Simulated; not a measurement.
# F6KTl2Bi, PBE: a self-consistent calculation at fixed positions

Program: an electronic-structure code (development build), plane waves with its own PAW datasets. The cell is a known structure type with other elements put in, then strained and with its atoms displaced. It was generated, and needn't be a real material.

## Input

Lengths are in Å, energies in eV and positions fractional. Keys for the starting density, mixing and convergence are left out.

```yaml
crystal:
  lattice:
    - [0.001738, 4.409764, 4.390361]
    - [4.457466, -0.021017, 4.413116]
    - [4.508221, 4.483274, -0.071772]
  atoms:
    - { symbol: F, position: [0.801779, 0.229059, 0.202386] }
    - { symbol: F, position: [0.218492, 0.763014, 0.279151] }
    - { symbol: F, position: [0.254679, 0.742857, 0.761877] }
    - { symbol: F, position: [0.790527, 0.248002, 0.771802] }
    - { symbol: F, position: [0.271543, 0.198533, 0.764762] }
    - { symbol: F, position: [0.766265, 0.801843, 0.216726] }
    - { symbol: K, position: [0.516589, 0.541805, 0.444776] }
    - { symbol: Tl, position: [0.306751, 0.281306, 0.235314] }
    - { symbol: Tl, position: [0.71501, 0.771695, 0.754163] }
    - { symbol: Bi, position: [0.037563, 0.983374, 0.989834] }
kpoints:
  mp_grid: { grid: [4, 4, 4], shift: [0.0, 0.5, 0.5] }
magnetization:
  spin_polarized: false
scf:
  occupations: { method: fermi_dirac }
  lower_state_search: "off"
hamiltonian:
  pseudopotentials: { kind: paw }
  xc: pbe
basis:
  ecutwfc: 420
```

## Result

- Free energy: -41675.0563 eV per cell, -4167.5056 eV per atom (its zero depends on the PAW datasets)
- Energy extrapolated to zero smearing: -41675.0563 eV per cell
- Valence electrons: 92
- k-points at the start of the run: 32
- Spin: not polarised

Electrons near each atom are the smooth valence density's integral over a sphere (radii in Å: F 0.96, K 1.40, Tl 1.40, Bi 1.40). The spheres may overlap, only waves up to 11 Å⁻¹ are summed, and the values aren't ionic charges.

| Atom | Electrons |
|---|---|
| F 1 | 6.74 |
| F 2 | 6.76 |
| F 3 | 6.74 |
| F 4 | 6.72 |
| F 5 | 6.76 |
| F 6 | 6.77 |
| K 7 | 8.13 |
| Tl 8 | 11.10 |
| Tl 9 | 11.10 |
| Bi 10 | 13.32 |

Long-wave Fourier components of the smooth valence density, as its integral over the cell times exp(-iG·r), in electrons:

| h k l | d, Å | Re | Im |
|---|---|---|---|
| 0 0 1 | 5.224 | 10.1 | -1.19 |
| 0 1 0 | 5.146 | 9.26 | 3.20 |
| 1 1 1 | 5.113 | 14.4 | -2.18 |
| 1 0 0 | 5.110 | 2.99 | -1.98 |
| 0 1 1 | 4.481 | 11.5 | 0.66 |
| 1 0 1 | 4.456 | 11.7 | 1.14 |
| 1 1 0 | 4.437 | 12.6 | -0.12 |
| 1 1 2 | 3.178 | 17.6 | 1.97 |
| 0 1 -1 | 3.178 | 16.9 | -6.65 |
| 1 0 -1 | 3.170 | 16.0 | 0.31 |
| 1 -1 0 | 3.142 | 15.9 | 0.98 |
| 1 2 1 | 3.136 | 16.0 | -9.60 |
| 2 1 1 | 3.111 | 14.9 | -3.54 |
| 0 1 2 | 2.721 | -3.57 | -1.17 |

This state isn't known to be the ground state.
